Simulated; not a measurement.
# Bi2Ba2O6, a composed functional: a self-consistent calculation at fixed positions

Program: an electronic-structure code (development build), plane waves with its own PAW datasets. The cell matches entry 1541112 of the Crystallography Open Database, at 1.049 times its volume per atom.

## Input

Lengths are in Å, energies in eV and positions fractional. Keys for the starting density, mixing and convergence are left out.

```yaml
crystal:
  lattice:
    - [-3.15816829, 3.12227609, 4.40952777]
    - [3.13292587, -3.12227609, 4.40952777]
    - [3.15816829, 3.12227609, -4.40952777]
  atoms:
    - { symbol: Bi, position: [0.0, 0.0, 0.0] }
    - { symbol: Bi, position: [0.5, 0.5, 0.0] }
    - { symbol: Ba, position: [0.2487, 0.7516, 0.5029] }
    - { symbol: Ba, position: [0.7513, 0.2484, 0.4971] }
    - { symbol: O, position: [0.2247, 0.2284, 0.5185] }
    - { symbol: O, position: [0.2901, 0.7716, 0.9963] }
    - { symbol: O, position: [0.7753, 0.7716, 0.4815] }
    - { symbol: O, position: [0.7099, 0.2284, 0.0037] }
    - { symbol: O, position: [0.2604, 0.321, 0.0606] }
    - { symbol: O, position: [0.7396, 0.679, 0.9394] }
kpoints:
  mp_grid: { grid: [4, 4, 4], shift: [0.5, 0.0, 0.5] }
magnetization:
  spin_polarized: false
scf:
  occupations: { method: fermi_dirac, width: 0.0333 }
  lower_state_search: "off"
hamiltonian:
  pseudopotentials: { kind: paw }
  xc: { exchange: { rpw86: 0.37, b88: 0.63 }, correlation: pbe }
basis:
  ecutwfc: 420
```

## Result

- Free energy: -40308.0323 eV per cell, -4030.8032 eV per atom (its zero depends on the PAW datasets)
- Energy extrapolated to zero smearing: -40308.0322 eV per cell
- Valence electrons: 86
- k-points at the start of the run: 20
- Spin: not polarised

Electrons near each atom are the smooth valence density's integral over a sphere (radii in Å: Bi 1.40, Ba 1.40, O 0.95). The spheres may overlap, only waves up to 11 Å⁻¹ are summed, and the values aren't ionic charges.

| Atom | Electrons |
|---|---|
| Bi 1 | 12.68 |
| Bi 2 | 12.99 |
| Ba 3 | 7.33 |
| Ba 4 | 7.33 |
| O 5 | 5.62 |
| O 6 | 5.62 |
| O 7 | 5.62 |
| O 8 | 5.62 |
| O 9 | 5.62 |
| O 10 | 5.62 |

Long-wave Fourier components of the smooth valence density, as its integral over the cell times exp(-iG·r), in electrons:

| h k l | d, Å | Re | Im |
|---|---|---|---|
| 1 0 -1 | 5.128 | -2.93 | 0.00 |
| 0 1 0 | 5.115 | -1.63 | 0.00 |
| 0 1 -1 | 5.096 | -1.60 | 0.00 |
| 1 0 0 | 5.096 | -1.60 | 0.00 |
| 1 -1 0 | 4.432 | 19.7 | 0.00 |
| 0 0 1 | 4.432 | 19.7 | 0.00 |
| 1 1 -1 | 4.410 | 18.6 | 0.00 |
| 1 -1 -1 | 3.146 | 12.0 | 0.00 |
| 1 1 -2 | 3.129 | 15.0 | 0.00 |
| 2 0 -1 | 3.129 | 15.0 | 0.00 |
| 0 2 -1 | 3.123 | 15.1 | 0.00 |
| 1 1 0 | 3.123 | 15.1 | 0.00 |
| 1 -1 1 | 3.122 | 14.3 | 0.00 |
| 2 -1 -1 | 2.679 | 6.40 | 0.00 |

This state isn't known to be the ground state.
